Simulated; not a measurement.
# CoBr2, r2SCAN: a self-consistent calculation at fixed positions

Program: an electronic-structure code (development build), plane waves with its own PAW datasets. The cell is strained, with displaced atoms. It was generated, and needn't be a real material.

## Input

Lengths are in Å, energies in eV and positions fractional. Keys for the starting density, mixing and convergence are left out.

```yaml
crystal:
  lattice:
    - [1.902027, 3.246272, 0.020489]
    - [-1.849658, 3.216037, 0.005726]
    - [0.024552, 0.02517, 6.266911]
  atoms:
    - { symbol: Co, position: [0.948102, 0.992069, 0.051297] }
    - { symbol: Br, position: [0.37844, 0.319451, 0.174927] }
    - { symbol: Br, position: [0.670808, 0.676152, 0.732965] }
kpoints:
  mp_grid: { grid: [6, 6, 3], shift: [0.0, 0.0, 0.0] }
magnetization:
  spin_polarized: false
scf:
  occupations: { method: tetrahedron }
  lower_state_search: "off"
hamiltonian:
  pseudopotentials: { kind: paw }
  xc: r2scan
basis:
  ecutwfc: 500
```

## Result

- Free energy: -10716.2615 eV per cell, -3572.0872 eV per atom (its zero depends on the PAW datasets)
- Valence electrons: 31
- k-points at the start of the run: 56
- Spin: not polarised

Electrons near each atom are the smooth valence density's integral over a sphere (radii in Å: Co 1.39, Br 1.40). The spheres may overlap, only waves up to 11 Å⁻¹ are summed, and the values aren't ionic charges.

| Atom | Electrons |
|---|---|
| Co 1 | 16.75 |
| Br 2 | 6.52 |
| Br 3 | 5.97 |

Long-wave Fourier components of the smooth valence density, as the integral over the cell of the density times exp(-iG·r), in electrons:

| h k l | d, Å | Re | Im |
|---|---|---|---|
| 0 0 1 | 6.267 | 16.7 | -4.22 |
| 1 0 0 | 3.267 | 8.45 | 4.84 |
| 1 1 0 | 3.231 | 9.19 | 5.23 |
| 0 1 0 | 3.222 | 10.2 | 0.60 |
| 0 0 2 | 3.133 | 5.41 | -10.8 |
| 1 0 1 | 2.910 | 7.64 | -0.56 |
| 1 0 -1 | 2.884 | 12.9 | 6.01 |
| 1 1 1 | 2.881 | 16.4 | 1.23 |
| 0 1 -1 | 2.868 | 15.4 | 3.37 |
| 1 1 -1 | 2.862 | 4.80 | 10.0 |
| 0 1 1 | 2.862 | 7.03 | -4.83 |
| 1 0 2 | 2.274 | 10.8 | -3.07 |
| 1 1 2 | 2.258 | 12.0 | -2.00 |
| 1 0 -2 | 2.249 | 7.55 | 7.32 |

This state isn't known to be the ground state. Spin polarisation was switched off, and a magnetic state may lie much lower.
